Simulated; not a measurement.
# S4Rb4Mn2Se, PBE: a self-consistent calculation at fixed positions

Program: an electronic-structure code (development build), plane waves with its own PAW datasets. The cell is a crystal's, with a point defect. It was generated, and needn't be a real material.

## Input

Lengths are in Å, energies in eV and positions fractional. Keys for the starting density, mixing and convergence are left out.

```yaml
crystal:
  lattice:
    - [-0.021803, -0.033027, 6.590934]
    - [7.496359, 0.050128, -0.024657]
    - [3.805343, 6.965198, -3.342265]
  atoms:
    - { symbol: S, position: [0.902605, 0.288236, 0.800476] }
    - { symbol: S, position: [0.101853, 0.706007, 0.205735] }
    - { symbol: S, position: [0.600833, 0.084747, 0.201425] }
    - { symbol: S, position: [0.403013, 0.914233, 0.80147] }
    - { symbol: Rb, position: [0.148458, 0.191406, 0.30461] }
    - { symbol: Rb, position: [0.851318, 0.800153, 0.705626] }
    - { symbol: Rb, position: [0.34855, 0.496434, 0.697497] }
    - { symbol: Rb, position: [0.64233, 0.508973, 0.292312] }
    - { symbol: Mn, position: [0.253594, 0.994938, 0.003871] }
    - { symbol: Mn, position: [0.75002, 0.003526, 0.001133] }
    - { symbol: Se, position: [0.865868, 0.894725, 0.331977] }
kpoints:
  mp_grid: { grid: [3, 3, 3], shift: [0.0, 0.5, 0.5] }
magnetization:
  spin_polarized: false
scf:
  occupations: { method: fermi_dirac }
  lower_state_search: "off"
hamiltonian:
  pseudopotentials: { kind: paw }
  xc: pbe
basis:
  ecutwfc: 420
```

## Result

- Free energy: -29945.7223 eV per cell, -2722.3384 eV per atom (its zero depends on the PAW datasets)
- Energy extrapolated to zero smearing: -29945.4543 eV per cell
- Valence electrons: 106
- k-points at the start of the run: 14
- Spin: not polarised

Electrons near each atom are the smooth valence density's integral over a sphere (radii in Å: S 1.32, Rb 1.40, Mn 1.40, Se 1.40). The spheres may overlap, only waves up to 11 Å⁻¹ are summed, and the values aren't ionic charges.

| Atom | Electrons |
|---|---|
| S 1 | 5.18 |
| S 2 | 5.20 |
| S 3 | 5.95 |
| S 4 | 5.19 |
| Rb 5 | 7.49 |
| Rb 6 | 7.47 |
| Rb 7 | 7.45 |
| Rb 8 | 7.46 |
| Mn 9 | 14.04 |
| Mn 10 | 14.26 |
| Se 11 | 15.83 |

Long-wave Fourier components of the smooth valence density, as its integral over the cell times exp(-iG·r), in electrons:

| h k l | d, Å | Re | Im |
|---|---|---|---|
| 0 0 1 | 6.923 | 17.9 | -13.2 |
| 0 1 1 | 6.629 | 26.4 | -14.5 |
| 0 1 0 | 6.555 | 35.4 | 9.55 |
| 1 0 -1 | 5.974 | -14.1 | 3.49 |
| 1 0 0 | 5.928 | 9.25 | 10.3 |
| 1 -1 -1 | 4.965 | -9.86 | 10.8 |
| 1 1 0 | 4.934 | 1.14 | 13.4 |
| 1 -1 -2 | 4.066 | -8.84 | -12.0 |
| 1 1 1 | 4.020 | 6.77 | -7.72 |
| 1 1 -1 | 4.015 | -7.10 | -5.12 |
| 1 -1 0 | 4.004 | 15.6 | 2.52 |
| 0 1 2 | 3.954 | 22.1 | 4.28 |
| 0 1 -1 | 3.907 | 21.4 | 5.36 |
| 1 0 -2 | 3.798 | 3.64 | -12.7 |

This state isn't known to be the ground state.
